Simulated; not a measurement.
# F6AsK, a composed functional: a self-consistent calculation at fixed positions

Program: an electronic-structure code (development build), plane waves with its own PAW datasets. The cell is strained, with displaced atoms. It was generated, and needn't be a real material.

## Input

Lengths are in Å, energies in eV and positions fractional. Keys for the starting density, mixing and convergence are left out.

```yaml
crystal:
  lattice:
    - [3.962429, 2.205712, 2.42626]
    - [-3.895209, 2.199501, 2.329266]
    - [0.028231, -4.330558, 2.312064]
  atoms:
    - { symbol: F, position: [0.272269, 0.267158, 0.923261] }
    - { symbol: F, position: [0.915471, 0.273141, 0.272106] }
    - { symbol: F, position: [0.256893, 0.913039, 0.264149] }
    - { symbol: F, position: [0.729125, 0.733474, 0.079084] }
    - { symbol: F, position: [0.082781, 0.730807, 0.748936] }
    - { symbol: F, position: [0.720917, 0.08565, 0.72612] }
    - { symbol: As, position: [0.002448, 0.99949, 0.000823] }
    - { symbol: K, position: [0.499227, 0.497614, 0.490146] }
kpoints:
  mp_grid: { grid: [4, 4, 4], shift: [0.5, 0.5, 0.5] }
magnetization:
  spin_polarized: false
scf:
  occupations: { method: fermi_dirac }
  lower_state_search: "off"
hamiltonian:
  pseudopotentials: { kind: paw }
  xc: { exchange: pbe, correlation: lyp }
basis:
  ecutwfc: 420
```

## Result

- Free energy: -11252.8574 eV per cell, -1406.6072 eV per atom (its zero depends on the PAW datasets)
- Energy extrapolated to zero smearing: -11252.8574 eV per cell
- Valence electrons: 66
- k-points at the start of the run: 32
- Spin: not polarised

Electrons near each atom are the smooth valence density's integral over a sphere (radii in Å: F 0.96, As 1.40, K 1.40). The spheres may overlap, only waves up to 11 Å⁻¹ are summed, and the values aren't ionic charges.

| Atom | Electrons |
|---|---|
| F 1 | 6.65 |
| F 2 | 6.63 |
| F 3 | 6.66 |
| F 4 | 6.65 |
| F 5 | 6.67 |
| F 6 | 6.61 |
| As 7 | 15.07 |
| K 8 | 7.79 |

Long-wave Fourier components of the smooth valence density, as its integral over the cell times exp(-iG·r), in electrons:

| h k l | d, Å | Re | Im |
|---|---|---|---|
| 1 0 0 | 4.957 | 13.2 | -0.21 |
| 0 1 0 | 4.845 | 13.2 | -0.01 |
| 0 0 1 | 4.748 | 14.0 | -0.56 |
| 1 -1 0 | 3.928 | 14.5 | -0.90 |
| 1 0 -1 | 3.811 | 15.2 | -0.47 |
| 0 1 -1 | 3.807 | 14.8 | 0.61 |
| 1 0 1 | 3.143 | 13.1 | -1.29 |
| 1 1 0 | 3.134 | 13.2 | 0.36 |
| 0 1 1 | 3.087 | 12.8 | 1.36 |
| 1 -1 1 | 3.051 | 15.7 | -1.80 |
| 1 -1 -1 | 3.002 | 15.3 | -0.08 |
| 1 1 -1 | 2.988 | 15.4 | 1.10 |
| 2 0 0 | 2.478 | -1.17 | -1.41 |
| 2 -1 0 | 2.437 | -12.7 | -1.40 |

This state isn't known to be the ground state.
